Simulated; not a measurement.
# SnPd2Sc, PBE: a self-consistent calculation at fixed positions

Program: an electronic-structure code (development build), plane waves with its own PAW datasets. The cell is strained, with displaced atoms. It was generated, and needn't be a real material.

## Input

Lengths are in Å, energies in eV and positions fractional. Keys for the starting density, mixing and convergence are left out.

```yaml
crystal:
  lattice:
    - [-0.086923, 3.360483, 3.311223]
    - [3.070389, 0.020898, 3.203401]
    - [3.084104, 3.266376, 0.007184]
  atoms:
    - { symbol: Sn, position: [0.508674, 0.501882, 0.497002] }
    - { symbol: Pd, position: [0.247461, 0.257571, 0.252437] }
    - { symbol: Pd, position: [0.754596, 0.748127, 0.751084] }
    - { symbol: Sc, position: [0.001924, 0.995837, 0.011484] }
kpoints:
  mp_grid: { grid: [5, 5, 5], shift: [0.5, 0.0, 0.0] }
magnetization:
  spin_polarized: false
scf:
  occupations: { method: fermi_dirac }
  lower_state_search: "off"
hamiltonian:
  pseudopotentials: { kind: paw }
  xc: pbe
basis:
  ecutwfc: 420
```

## Result

- Free energy: -22109.0216 eV per cell, -5527.2554 eV per atom (its zero depends on the PAW datasets)
- Energy extrapolated to zero smearing: -22108.9927 eV per cell
- Valence electrons: 61
- k-points at the start of the run: 63
- Spin: not polarised

Electrons near each atom are the smooth valence density's integral over a sphere (radii in Å: Sn 1.40, Pd 1.40, Sc 1.40). The spheres may overlap, only waves up to 11 Å⁻¹ are summed, and the values aren't ionic charges.

| Atom | Electrons |
|---|---|
| Sn 1 | 12.45 |
| Pd 2 | 17.46 |
| Pd 3 | 17.46 |
| Sc 4 | 9.71 |

Long-wave Fourier components of the smooth valence density, as the integral over the cell of the density times exp(-iG·r), in electrons:

| h k l | d, Å | Re | Im |
|---|---|---|---|
| 1 0 0 | 3.832 | -1.57 | 0.44 |
| 1 1 1 | 3.694 | -1.85 | 0.01 |
| 0 0 1 | 3.690 | -2.29 | -0.71 |
| 0 1 0 | 3.667 | -2.95 | 0.32 |
| 1 0 1 | 3.301 | -9.42 | -0.46 |
| 1 1 0 | 3.251 | -9.34 | 0.12 |
| 0 1 1 | 3.119 | -9.12 | 0.46 |
| 2 1 1 | 2.357 | 29.7 | -1.77 |
| 1 -1 0 | 2.292 | 28.8 | -0.24 |
| 1 0 -1 | 2.286 | 28.7 | -0.08 |
| 0 1 -1 | 2.277 | 28.5 | 0.16 |
| 1 1 2 | 2.243 | 27.9 | -1.58 |
| 1 2 1 | 2.217 | 27.5 | -1.41 |
| 2 0 1 | 2.015 | -1.76 | 0.09 |

This state isn't known to be the ground state.
